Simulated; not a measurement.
# Ir2Ge2Sm, PBE +U: a self-consistent calculation at fixed positions

Program: an electronic-structure code (development build), plane waves with its own PAW datasets. The cell is a known structure type with other elements put in, then strained and with its atoms displaced. It was generated, and needn't be a real material.

## Input

Lengths are in Å, energies in eV and positions fractional. Keys for the starting density, mixing and convergence are left out.

```yaml
crystal:
  lattice:
    - [-0.049527, 3.933728, -0.042559]
    - [4.188027, -0.049527, 0.042391]
    - [2.017, 1.994559, -4.959383]
  atoms:
    - { symbol: Ir, position: [0.706006, 0.264311, 0.501044], spin: 1.0 }
    - { symbol: Ir, position: [0.244499, 0.792287, 0.476328], spin: 1.0 }
    - { symbol: Ge, position: [0.379103, 0.378863, 0.257535] }
    - { symbol: Ge, position: [0.598681, 0.575534, 0.757942] }
    - { symbol: Sm, position: [0.974139, 0.059894, 0.9777], spin: 5.0 }
kpoints:
  mp_grid: { grid: [5, 5, 4], shift: [0.0, 0.5, 0.5] }
magnetization:
  spin_polarized: true
scf:
  occupations: { method: fermi_dirac }
hamiltonian:
  pseudopotentials: { kind: paw }
  xc: pbe
  hubbard:
    projectors: all-electron-ortho-atomic
    sites:
      - { species: Ir, l: d, u_eff: 1.17 }
      - { species: Sm, l: f, u_eff: 6.0 }
basis:
  ecutwfc: 420
```

## Result

- Free energy: -40703.6198 eV per cell, -8140.7240 eV per atom (its zero depends on the PAW datasets)
- Energy extrapolated to zero smearing: -40703.5910 eV per cell
- Valence electrons: 78
- k-points at the start of the run: 50
- Spin: collinear
- Total spin moment of the cell: about 6.0 μB

Electrons near each atom are the smooth valence density's integral over a sphere (radii in Å: Ir 1.40, Ge 1.40, Sm 1.40). The spheres may overlap, only waves up to 11 Å⁻¹ are summed, and the values aren't ionic charges. The spin moments are the program's own, from other spheres that don't overlap.

| Atom | Electrons | Spin moment, μB |
|---|---|---|
| Ir 1 | 16.58 | -0.01 |
| Ir 2 | 16.37 | -0.01 |
| Ge 3 | 14.09 | 0.00 |
| Ge 4 | 13.79 | 0.00 |
| Sm 5 | 14.00 | 5.73 |

Long-wave Fourier components of the smooth valence density, as its integral over the cell times exp(-iG·r), in electrons:

| h k l | d, Å | Re | Im |
|---|---|---|---|
| 0 0 1 | 4.958 | -15.2 | -0.23 |
| 0 1 0 | 3.885 | -5.46 | -6.97 |
| 0 1 1 | 3.829 | -2.35 | -3.72 |
| 1 0 1 | 3.682 | -2.65 | 3.06 |
| 1 0 0 | 3.629 | -8.99 | 0.10 |
| 1 -1 0 | 2.901 | 7.94 | -3.41 |
| 1 1 1 | 2.832 | 7.46 | 1.44 |
| 0 1 -1 | 2.620 | 14.0 | -1.12 |
| 0 1 2 | 2.569 | 20.6 | -0.04 |
| 1 0 2 | 2.557 | 20.7 | 2.99 |
| 1 -1 1 | 2.537 | 22.2 | 11.0 |
| 1 0 -1 | 2.504 | 21.3 | 1.72 |
| 0 0 2 | 2.479 | 5.23 | 5.89 |
| 1 -1 -1 | 2.472 | 20.7 | 6.97 |

This state isn't known to be the ground state. An open f shell has many self-consistent states, and a run often ends in a higher one.
